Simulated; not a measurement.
# Sr2Ni2O4, r2SCAN +U: a self-consistent calculation at fixed positions

Program: an electronic-structure code (development build), plane waves with its own PAW datasets. The cell matches entry 2002309 of the Crystallography Open Database, at 0.977 times its volume per atom.

## Input

Lengths are in Å, energies in eV and positions fractional. Keys for the starting density, mixing and convergence are left out.

```yaml
crystal:
  lattice:
    - [1.77642999, 8.11671251, 0.0]
    - [1.77642999, -8.11671251, 0.0]
    - [0.0, 0.0, -3.88423536]
  atoms:
    - { symbol: Sr, position: [0.331, 0.669, 0.75], spin: 0.0 }
    - { symbol: Sr, position: [0.669, 0.331, 0.25], spin: 0.0 }
    - { symbol: Ni, position: [0.061, 0.939, 0.75], spin: 2.0 }
    - { symbol: Ni, position: [0.939, 0.061, 0.25], spin: -2.0 }
    - { symbol: O, position: [0.945, 0.055, 0.75], spin: 0.0 }
    - { symbol: O, position: [0.055, 0.945, 0.25], spin: 0.0 }
    - { symbol: O, position: [0.181, 0.819, 0.75], spin: 0.0 }
    - { symbol: O, position: [0.819, 0.181, 0.25], spin: 0.0 }
kpoints:
  mp_grid: { grid: [5, 5, 5], shift: [0.0, 0.0, 0.0] }
magnetization:
  spin_polarized: true
scf:
  occupations: { method: fermi_dirac }
hamiltonian:
  pseudopotentials: { kind: paw }
  xc: r2scan
  hubbard:
    projectors: all-electron-ortho-atomic
    sites: [{ species: Ni, l: d, u: 2.37, j: 0.41 }]
basis:
  ecutwfc: 500
```

## Result

- Free energy: -21079.6906 eV per cell, -2634.9613 eV per atom (its zero depends on the PAW datasets)
- Energy extrapolated to zero smearing: -21079.6904 eV per cell
- Valence electrons: 80
- k-points at the start of the run: 63 (the crystal's symmetry wasn't imposed)
- Spin: collinear, with every site's spin moment under 0.01 μB

Electrons near each atom are the smooth valence density's integral over a sphere (radii in Å: Sr 1.40, Ni 1.38, O 0.95). The spheres may overlap, only waves up to 11 Å⁻¹ are summed, and the values aren't ionic charges.

| Atom | Electrons |
|---|---|
| Sr 1 | 8.13 |
| Sr 2 | 8.13 |
| Ni 3 | 18.08 |
| Ni 4 | 18.08 |
| O 5 | 5.74 |
| O 6 | 5.74 |
| O 7 | 5.69 |
| O 8 | 5.69 |

Long-wave Fourier components of the smooth valence density, as its integral over the cell times exp(-iG·r), in electrons:

| h k l | d, Å | Re | Im |
|---|---|---|---|
| 1 -1 0 | 8.117 | 16.9 | 0.00 |
| 2 -2 0 | 4.058 | -4.25 | 0.00 |
| 1 -1 1 | 3.504 | 11.9 | 0.00 |
| 1 -1 -1 | 3.504 | -11.9 | 0.00 |
| 0 1 0 | 3.471 | 34.5 | 0.00 |
| 1 0 0 | 3.471 | 34.5 | 0.00 |
| 1 -2 0 | 2.970 | 15.9 | 0.00 |
| 2 -1 0 | 2.970 | 15.9 | 0.00 |
| 2 -2 1 | 2.806 | 16.7 | 0.00 |
| 2 -2 -1 | 2.806 | -16.7 | 0.00 |
| 3 -3 0 | 2.706 | -5.73 | 0.00 |
| 0 1 1 | 2.588 | -20.7 | 0.00 |
| 0 1 -1 | 2.588 | 20.7 | 0.00 |
| 1 0 1 | 2.588 | 20.7 | 0.00 |

This state isn't known to be the ground state.
